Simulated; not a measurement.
# PtFeO2, PBE: a self-consistent calculation at fixed positions

Program: an electronic-structure code (development build), plane waves with its own PAW datasets. The cell is a known structure type with other elements put in, at an estimated volume. It was generated, and needn't be a real material.

## Input

Lengths are in Å, energies in eV and positions fractional. Keys for the starting density, mixing and convergence are left out.

```yaml
crystal:
  lattice:
    - [0.786107, -2.993258, 0.0]
    - [0.0, 1.599852, -2.649164]
    - [5.305687, 2.993258, 0.0]
  atoms:
    - { symbol: Pt, position: [0.0, 0.0, 0.0] }
    - { symbol: Fe, position: [0.5, 0.5, 0.5] }
    - { symbol: O, position: [0.1111, 0.8889, 0.3333] }
    - { symbol: O, position: [0.8889, 0.1111, 0.6667] }
kpoints:
  mp_grid: { grid: [7, 7, 3], shift: [0.0, 0.0, 0.0] }
magnetization:
  spin_polarized: false
scf:
  occupations: { method: gaussian, width: 0.0781 }
  lower_state_search: "off"
hamiltonian:
  pseudopotentials: { kind: paw }
  xc: pbe
basis:
  ecutwfc: 420
```

## Result

- Free energy: -18135.9668 eV per cell, -4533.9917 eV per atom (its zero depends on the PAW datasets)
- Energy extrapolated to zero smearing: -18135.9524 eV per cell
- Valence electrons: 46
- k-points at the start of the run: 44
- Spin: not polarised

Electrons near each atom are the smooth valence density's integral over a sphere (radii in Å: Pt 1.40, Fe 1.40, O 0.95). The spheres may overlap, only waves up to 11 Å⁻¹ are summed, and the values aren't ionic charges.

| Atom | Electrons |
|---|---|
| Pt 1 | 17.05 |
| Fe 2 | 16.02 |
| O 3 | 5.69 |
| O 4 | 5.69 |

Long-wave Fourier components of the smooth valence density, as its integral over the cell times exp(-iG·r), in electrons:

| h k l | d, Å | Re | Im |
|---|---|---|---|
| 0 0 1 | 5.824 | -4.37 | 0.00 |
| 0 0 2 | 2.912 | 17.5 | 0.00 |
| 0 1 0 | 2.649 | 5.05 | 0.00 |
| 1 0 0 | 2.649 | 5.05 | 0.00 |
| 1 -1 -1 | 2.649 | 5.05 | 0.00 |
| 1 -1 0 | 2.562 | 20.7 | 0.00 |
| 0 1 1 | 2.562 | 20.7 | 0.00 |
| 1 0 -1 | 2.562 | 20.7 | 0.00 |
| 0 1 -1 | 2.284 | 10.8 | 0.00 |
| 1 0 1 | 2.284 | 10.8 | 0.00 |
| 1 -1 -2 | 2.284 | 10.8 | 0.00 |
| 1 0 -2 | 2.127 | -7.84 | 0.00 |
| 1 -1 1 | 2.127 | -7.84 | 0.00 |
| 0 1 2 | 2.127 | -7.84 | 0.00 |

This state isn't known to be the ground state.
